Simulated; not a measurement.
# O2Pa2Br6, PBEsol: a self-consistent calculation at fixed positions

Program: an electronic-structure code (development build), plane waves with its own PAW datasets. The cell is a known structure type with other elements put in, at an estimated volume, with no exact symmetry. It was generated, and needn't be a real material.

## Input

Lengths are in Å, energies in eV and positions fractional. Keys for the starting density, mixing and convergence are left out.

```yaml
crystal:
  lattice:
    - [3.02e-06, 3.79689742, -0.00056143]
    - [8.29006988, -1.89844317, 0.00223362]
    - [3.67201117, 0.0012428, -8.38064142]
  atoms:
    - { symbol: O, position: [0.728605, 0.45536, 0.574154] }
    - { symbol: O, position: [0.268365, 0.526546, 0.424703] }
    - { symbol: Pa, position: [0.199872, 0.392916, 0.681029] }
    - { symbol: Pa, position: [0.819948, 0.613371, 0.311564] }
    - { symbol: Br, position: [0.341358, 0.656921, 0.749569] }
    - { symbol: Br, position: [0.662624, 0.339704, 0.249757] }
    - { symbol: Br, position: [0.618094, 0.2295, 0.93761] }
    - { symbol: Br, position: [0.356285, 0.760039, 0.0673] }
    - { symbol: Br, position: [0.035805, 0.097839, 0.652383] }
    - { symbol: Br, position: [0.948637, 0.90001, 0.348501] }
kpoints:
  mp_grid: { grid: [5, 3, 2], shift: [0.0, 0.5, 0.0] }
magnetization:
  spin_polarized: false
scf:
  occupations: { method: fermi_dirac }
  lower_state_search: "off"
hamiltonian:
  pseudopotentials: { kind: paw }
  xc: pbesol
basis:
  ecutwfc: 420
```

## Result

- Free energy: -44488.5776 eV per cell, -4448.8578 eV per atom (its zero depends on the PAW datasets)
- Energy extrapolated to zero smearing: -44488.5776 eV per cell
- Valence electrons: 80
- k-points at the start of the run: 16
- Spin: not polarised

Electrons near each atom are the smooth valence density's integral over a sphere (radii in Å: O 0.95, Pa 1.40, Br 1.40). The spheres may overlap, only waves up to 11 Å⁻¹ are summed, and the values aren't ionic charges.

| Atom | Electrons |
|---|---|
| O 1 | 5.87 |
| O 2 | 5.86 |
| Pa 3 | 10.13 |
| Pa 4 | 10.07 |
| Br 5 | 6.19 |
| Br 6 | 6.15 |
| Br 7 | 6.10 |
| Br 8 | 6.15 |
| Br 9 | 6.15 |
| Br 10 | 6.16 |

Long-wave Fourier components of the smooth valence density, as its integral over the cell times exp(-iG·r), in electrons:

| h k l | d, Å | Re | Im |
|---|---|---|---|
| 0 0 1 | 8.382 | -15.0 | -0.37 |
| 0 1 0 | 7.594 | -23.2 | -0.34 |
| 0 1 1 | 7.260 | 25.6 | 0.72 |
| 0 1 -1 | 4.758 | -0.50 | 0.42 |
| 0 1 2 | 4.514 | -2.15 | -0.45 |
| 0 0 2 | 4.191 | -9.76 | -0.64 |
| 0 2 1 | 4.138 | -18.1 | -1.09 |
| 0 2 0 | 3.797 | 2.90 | 0.37 |
| 1 -1 0 | 3.684 | 0.81 | -0.05 |
| 1 0 0 | 3.683 | 1.54 | -0.32 |
| 0 2 2 | 3.630 | 7.32 | 0.96 |
| 1 0 1 | 3.500 | 2.21 | -0.99 |
| 1 -1 -1 | 3.500 | 3.03 | -1.14 |
| 1 -1 1 | 3.258 | -20.2 | -0.20 |

This state isn't known to be the ground state.
